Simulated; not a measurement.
# H4Tm2Fe2, a composed functional: a self-consistent calculation at fixed positions

Program: an electronic-structure code (development build), plane waves with its own PAW datasets. The cell is a known structure type with other elements put in, then strained and with its atoms displaced. It was generated, and needn't be a real material.

## Input

Lengths are in Å, energies in eV and positions fractional. Keys for the starting density, mixing and convergence are left out.

```yaml
crystal:
  lattice:
    - [5.003384, 0.032586, 0.019456]
    - [-0.580396, 4.874333, -0.024383]
    - [0.011716, -0.01338, 3.101531]
  atoms:
    - { symbol: H, position: [0.014426, 0.006421, 0.997218] }
    - { symbol: Tm, position: [0.26832, 0.210323, 0.458596] }
    - { symbol: Tm, position: [0.748671, 0.76387, 0.506955] }
    - { symbol: H, position: [0.483538, 0.994389, 0.978948] }
    - { symbol: H, position: [0.011462, 0.516689, 0.498507] }
    - { symbol: H, position: [0.511904, 0.509179, 0.975901] }
    - { symbol: Fe, position: [0.209556, 0.732131, 0.003212] }
    - { symbol: Fe, position: [0.798251, 0.268172, 0.992394] }
kpoints:
  mp_grid: { grid: [4, 4, 6], shift: [0.0, 0.0, 0.5] }
magnetization:
  spin_polarized: false
scf:
  occupations: { method: gaussian, width: 0.2751 }
  lower_state_search: standard
hamiltonian:
  pseudopotentials: { kind: paw }
  xc: { exchange: r2scan, correlation: pbe }
basis:
  ecutwfc: 500
```

## Result

- Free energy: -34873.9975 eV per cell, -4359.2497 eV per atom (its zero depends on the PAW datasets)
- Energy extrapolated to zero smearing: -34873.6557 eV per cell
- Valence electrons: 82
- k-points at the start of the run: 48
- Spin: not polarised

Electrons near each atom are the smooth valence density's integral over a sphere (radii in Å: H 0.66, Tm 1.40, Fe 1.40). The spheres may overlap, only waves up to 11 Å⁻¹ are summed, and the values aren't ionic charges.

| Atom | Electrons |
|---|---|
| H 1 | 0.77 |
| Tm 2 | 21.16 |
| Tm 3 | 21.18 |
| H 4 | 0.72 |
| H 5 | 0.68 |
| H 6 | 0.70 |
| Fe 7 | 15.89 |
| Fe 8 | 15.74 |

Long-wave Fourier components of the smooth valence density, as its integral over the cell times exp(-iG·r), in electrons:

| h k l | d, Å | Re | Im |
|---|---|---|---|
| 1 0 0 | 4.972 | 5.38 | -0.23 |
| 0 1 0 | 4.878 | 3.33 | 0.67 |
| 1 -1 0 | 3.694 | 8.62 | -4.16 |
| 1 1 0 | 3.302 | -10.7 | -1.69 |
| 0 0 1 | 3.101 | -6.95 | -2.93 |
| 1 0 1 | 2.639 | 1.31 | -0.43 |
| 0 1 -1 | 2.628 | -2.35 | 0.05 |
| 1 0 -1 | 2.624 | 11.4 | -1.12 |
| 0 1 1 | 2.607 | -9.41 | -1.76 |
| 2 0 0 | 2.486 | -42.4 | 3.65 |
| 0 2 0 | 2.439 | -42.8 | -4.34 |
| 1 -1 1 | 2.389 | -45.3 | 0.85 |
| 1 -1 -1 | 2.362 | -42.1 | 6.59 |
| 2 -1 0 | 2.322 | -15.8 | 1.90 |

This state isn't known to be the ground state.
